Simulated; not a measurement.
# Cd2Rh4O8, PBE: a self-consistent calculation at fixed positions

Program: an electronic-structure code (development build), plane waves with its own PAW datasets. The cell matches entry 4329525 of the Crystallography Open Database, at 1.046 times its volume per atom.

## Input

Lengths are in Å, energies in eV and positions fractional. Keys for the starting density, mixing and convergence are left out.

```yaml
crystal:
  lattice:
    - [0.0, 4.427299, 4.427299]
    - [4.427299, 0.0, 4.427299]
    - [4.427299, 4.427299, 0.0]
  atoms:
    - { symbol: Cd, position: [0.0, 0.0, 0.0] }
    - { symbol: Cd, position: [0.25, 0.25, 0.25] }
    - { symbol: Rh, position: [0.625, 0.625, 0.625] }
    - { symbol: Rh, position: [0.125, 0.625, 0.625] }
    - { symbol: Rh, position: [0.625, 0.625, 0.125] }
    - { symbol: Rh, position: [0.625, 0.125, 0.625] }
    - { symbol: O, position: [0.3912, 0.3912, 0.3912] }
    - { symbol: O, position: [0.4236, 0.8588, 0.8588] }
    - { symbol: O, position: [0.3912, 0.3912, 0.8264] }
    - { symbol: O, position: [0.8588, 0.4236, 0.8588] }
    - { symbol: O, position: [0.8264, 0.3912, 0.3912] }
    - { symbol: O, position: [0.8588, 0.8588, 0.8588] }
    - { symbol: O, position: [0.3912, 0.8264, 0.3912] }
    - { symbol: O, position: [0.8588, 0.8588, 0.4236] }
kpoints:
  mp_grid: { grid: [4, 4, 4], shift: [0.0, 0.0, 0.0] }
magnetization:
  spin_polarized: false
scf:
  occupations: { method: fermi_dirac }
  lower_state_search: "off"
hamiltonian:
  pseudopotentials: { kind: paw }
  xc: pbe
basis:
  ecutwfc: 420
```

## Result

- Free energy: -46651.6988 eV per cell, -3332.2642 eV per atom (its zero depends on the PAW datasets)
- Energy extrapolated to zero smearing: -46651.6939 eV per cell
- Valence electrons: 156
- k-points at the start of the run: 8
- Spin: not polarised

Electrons near each atom are the smooth valence density's integral over a sphere (radii in Å: Cd 1.40, Rh 1.40, O 0.95). The spheres may overlap, only waves up to 11 Å⁻¹ are summed, and the values aren't ionic charges.

| Atom | Electrons |
|---|---|
| Cd 1 | 18.82 |
| Cd 2 | 18.82 |
| Rh 3 | 16.50 |
| Rh 4 | 16.50 |
| Rh 5 | 16.50 |
| Rh 6 | 16.50 |
| O 7 | 5.65 |
| O 8 | 5.65 |
| O 9 | 5.65 |
| O 10 | 5.65 |
| O 11 | 5.65 |
| O 12 | 5.65 |
| O 13 | 5.65 |
| O 14 | 5.65 |

Long-wave Fourier components of the smooth valence density, as its integral over the cell times exp(-iG·r), in electrons:

| h k l | d, Å | Re | Im |
|---|---|---|---|
| 0 0 1 | 5.112 | -7.66 | 7.66 |
| 0 1 0 | 5.112 | -7.66 | 7.66 |
| 1 0 0 | 5.112 | -7.66 | 7.66 |
| 1 1 1 | 5.112 | -7.66 | -7.66 |
| 0 1 -1 | 3.131 | 29.0 | 0.00 |
| 1 0 -1 | 3.131 | 29.0 | 0.00 |
| 1 1 2 | 3.131 | 29.0 | 0.00 |
| 1 2 1 | 3.131 | 29.0 | 0.00 |
| 1 -1 0 | 3.131 | 29.0 | 0.00 |
| 2 1 1 | 3.131 | 29.0 | 0.00 |
| 0 1 2 | 2.670 | 24.8 | 24.8 |
| 0 2 1 | 2.670 | 24.8 | 24.8 |
| 1 0 2 | 2.670 | 24.8 | 24.8 |
| 1 1 -1 | 2.670 | 24.8 | -24.8 |

This state isn't known to be the ground state.
